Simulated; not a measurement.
# S4Li2Nb2, r2SCAN: a self-consistent calculation at fixed positions

Program: an electronic-structure code (development build), plane waves with its own PAW datasets. The cell is strained, with displaced atoms. It was generated, and needn't be a real material.

## Input

Lengths are in Å, energies in eV and positions fractional. Keys for the starting density, mixing and convergence are left out.

```yaml
crystal:
  lattice:
    - [1.691689, 2.892113, -0.016291]
    - [-1.739781, 2.919879, -0.095509]
    - [0.306789, -0.249975, 12.358838]
  atoms:
    - { symbol: S, position: [0.33775, 0.347114, 0.124625] }
    - { symbol: S, position: [0.661871, 0.677309, 0.62537] }
    - { symbol: S, position: [0.302941, 0.402966, 0.371671] }
    - { symbol: S, position: [0.707967, 0.655772, 0.864438] }
    - { symbol: Li, position: [0.050512, 0.992132, 0.981848] }
    - { symbol: Li, position: [0.008492, 0.954392, 0.501715] }
    - { symbol: Nb, position: [0.958333, 0.021241, 0.243557] }
    - { symbol: Nb, position: [0.99304, 0.975992, 0.740736] }
kpoints:
  mp_grid: { grid: [6, 6, 2], shift: [0.0, 0.0, 0.0] }
magnetization:
  spin_polarized: false
scf:
  occupations: { method: fermi_dirac }
  lower_state_search: "off"
hamiltonian:
  pseudopotentials: { kind: paw }
  xc: r2scan
basis:
  ecutwfc: 500
```

## Result

- Free energy: -13171.7963 eV per cell, -1646.4745 eV per atom (its zero depends on the PAW datasets)
- Energy extrapolated to zero smearing: -13171.7914 eV per cell
- Valence electrons: 56
- k-points at the start of the run: 40
- Spin: not polarised

Electrons near each atom are the smooth valence density's integral over a sphere (radii in Å: S 1.32, Li 1.40, Nb 1.40). The spheres may overlap, only waves up to 11 Å⁻¹ are summed, and the values aren't ionic charges.

| Atom | Electrons |
|---|---|
| S 1 | 5.63 |
| S 2 | 5.73 |
| S 3 | 5.57 |
| S 4 | 5.63 |
| Li 5 | 2.95 |
| Li 6 | 3.07 |
| Nb 7 | 11.49 |
| Nb 8 | 11.64 |

Long-wave Fourier components of the smooth valence density, as the integral over the cell of the density times exp(-iG·r), in electrons:

| h k l | d, Å | Re | Im |
|---|---|---|---|
| 0 0 1 | 12.342 | -0.41 | 0.52 |
| 0 0 2 | 6.171 | -17.5 | -1.66 |
| 0 0 3 | 4.114 | 0.05 | 0.37 |
| 0 0 4 | 3.085 | 6.19 | 2.54 |
| 0 1 0 | 2.972 | 10.6 | 1.66 |
| 1 0 0 | 2.933 | 12.3 | 1.37 |
| 0 1 -1 | 2.930 | 7.86 | -2.17 |
| 1 1 0 | 2.904 | 11.7 | 2.73 |
| 1 0 1 | 2.867 | -5.04 | 0.35 |
| 1 1 -1 | 2.852 | -6.19 | 0.08 |
| 0 1 1 | 2.850 | -7.04 | -0.32 |
| 1 0 -1 | 2.840 | 4.73 | -0.75 |
| 1 1 1 | 2.803 | 4.97 | -1.52 |
| 0 1 -2 | 2.744 | -8.00 | 1.92 |

This state isn't known to be the ground state.
